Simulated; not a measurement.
# BaMg2Si2Li2, PBE: a self-consistent calculation at fixed positions

Program: an electronic-structure code (development build), plane waves with its own PAW datasets. The cell is a crystal's, with a point defect. It was generated, and needn't be a real material.

## Input

Lengths are in Å, energies in eV and positions fractional. Keys for the starting density, mixing and convergence are left out.

```yaml
crystal:
  lattice:
    - [2.396867, 4.144603, -0.087667]
    - [-2.241668, 4.054999, -0.017186]
    - [-2.427096, 1.206961, 8.612661]
  atoms:
    - { symbol: Ba, position: [0.986185, 0.969041, 0.018869] }
    - { symbol: Mg, position: [0.900767, 0.284715, 0.630034] }
    - { symbol: Mg, position: [0.152889, 0.687394, 0.457635] }
    - { symbol: Si, position: [0.369515, 0.239588, 0.268865] }
    - { symbol: Li, position: [0.623414, 0.798879, 0.758463] }
    - { symbol: Li, position: [0.776563, 0.466354, 0.327669] }
    - { symbol: Si, position: [0.232526, 0.503815, 0.750419] }
kpoints:
  mp_grid: { grid: [5, 5, 2], shift: [0.0, 0.0, 0.0] }
magnetization:
  spin_polarized: false
scf:
  occupations: { method: fermi_dirac }
  lower_state_search: "off"
hamiltonian:
  pseudopotentials: { kind: paw }
  xc: pbe
basis:
  ecutwfc: 420
```

## Result

- Free energy: -11478.7120 eV per cell, -1639.8160 eV per atom (its zero depends on the PAW datasets)
- Energy extrapolated to zero smearing: -11478.6740 eV per cell
- Valence electrons: 44
- k-points at the start of the run: 26
- Spin: not polarised

Electrons near each atom are the smooth valence density's integral over a sphere (radii in Å: Ba 1.40, Mg 1.40, Si 1.40, Li 1.40). The spheres may overlap, only waves up to 11 Å⁻¹ are summed, and the values aren't ionic charges.

| Atom | Electrons |
|---|---|
| Ba 1 | 7.39 |
| Mg 2 | 8.95 |
| Mg 3 | 8.96 |
| Si 4 | 3.02 |
| Li 5 | 2.75 |
| Li 6 | 2.79 |
| Si 7 | 3.24 |

Long-wave Fourier components of the smooth valence density, as its integral over the cell times exp(-iG·r), in electrons:

| h k l | d, Å | Re | Im |
|---|---|---|---|
| 0 0 1 | 8.590 | -8.63 | 3.69 |
| 0 0 2 | 4.295 | 3.89 | -2.64 |
| 1 1 0 | 4.062 | 8.87 | 1.24 |
| 1 0 0 | 4.025 | 13.9 | -1.47 |
| 1 0 -1 | 3.952 | 0.32 | 0.12 |
| 0 1 1 | 3.932 | 13.3 | -0.99 |
| 1 1 1 | 3.876 | 4.19 | 0.69 |
| 0 1 0 | 3.780 | -3.13 | 0.21 |
| 1 1 -1 | 3.497 | -7.08 | 0.80 |
| 0 1 2 | 3.401 | -6.44 | 4.56 |
| 1 0 1 | 3.399 | -8.13 | 4.80 |
| 1 0 -2 | 3.272 | 3.11 | -0.43 |
| 1 1 2 | 3.168 | 1.37 | 4.66 |
| 0 1 -1 | 3.125 | 4.63 | -0.72 |

This state isn't known to be the ground state.
